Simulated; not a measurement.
# Si2Sn, a composed functional: a self-consistent calculation at fixed positions

Program: an electronic-structure code (development build), plane waves with its own PAW datasets. The cell is a known structure type with other elements put in, then strained and with its atoms displaced. It was generated, and needn't be a real material.

## Input

Lengths are in Å, energies in eV and positions fractional. Keys for the starting density, mixing and convergence are left out.

```yaml
crystal:
  lattice:
    - [3.757613, -0.01782, -0.015399]
    - [-1.894239, 3.344314, -0.033838]
    - [-0.01626, -0.050644, 4.021707]
  atoms:
    - { symbol: Si, position: [0.323757, 0.668197, 0.51412] }
    - { symbol: Si, position: [0.694104, 0.392006, 0.475684] }
    - { symbol: Sn, position: [0.962311, 0.004018, 0.034385] }
kpoints:
  mp_grid: { grid: [3, 3, 3], shift: [0, 0, 0] }
magnetization:
  spin_polarized: false
scf:
  occupations: { method: fermi_dirac }
hamiltonian:
  pseudopotentials: { kind: paw }
  xc: { preset: r2scan0, exx: 0.235 }
basis:
  ecutwfc: 500
```

## Result

The hybrid ran on the mesh above. Its free energy and density were then corrected to a 6×5×5 mesh, by adding the change that an r2SCAN run showed between the two meshes.

- Free energy: -7313.4679 eV per cell, -2437.8226 eV per atom (its zero depends on the PAW datasets)
- Valence electrons: 22
- k-points at the start of the run: 14
- Spin: not polarised

Electrons near each atom are the smooth valence density's integral over a sphere (radii in Å: Si 1.40, Sn 1.40). The spheres may overlap, only waves up to 11 Å⁻¹ are summed, and the values aren't ionic charges.

| Atom | Electrons |
|---|---|
| Si 1 | 3.98 |
| Si 2 | 4.02 |
| Sn 3 | 12.31 |

Long-wave Fourier components of the smooth valence density, as its integral over the cell times exp(-iG·r), in electrons:

| h k l | d, Å | Re | Im |
|---|---|---|---|
| 0 0 1 | 4.021 | 5.83 | -2.27 |
| 0 1 0 | 3.334 | 7.01 | 0.12 |
| 1 -1 0 | 3.287 | 7.26 | 2.11 |
| 1 0 0 | 3.260 | 7.44 | 2.11 |
| 0 1 -1 | 2.599 | 7.98 | 1.11 |
| 1 0 -1 | 2.557 | 6.59 | 3.03 |
| 1 -1 1 | 2.551 | 7.35 | 0.39 |
| 1 -1 -1 | 2.538 | 6.81 | 3.25 |
| 0 1 1 | 2.536 | 7.43 | -1.76 |
| 1 0 1 | 2.509 | 7.39 | 0.11 |
| 0 0 2 | 2.010 | 4.94 | -2.18 |
| 1 -2 0 | 1.921 | 4.54 | 1.34 |
| 1 1 0 | 1.905 | 4.52 | 1.08 |
| 2 -1 0 | 1.879 | 3.85 | 2.25 |

This state isn't known to be the ground state.
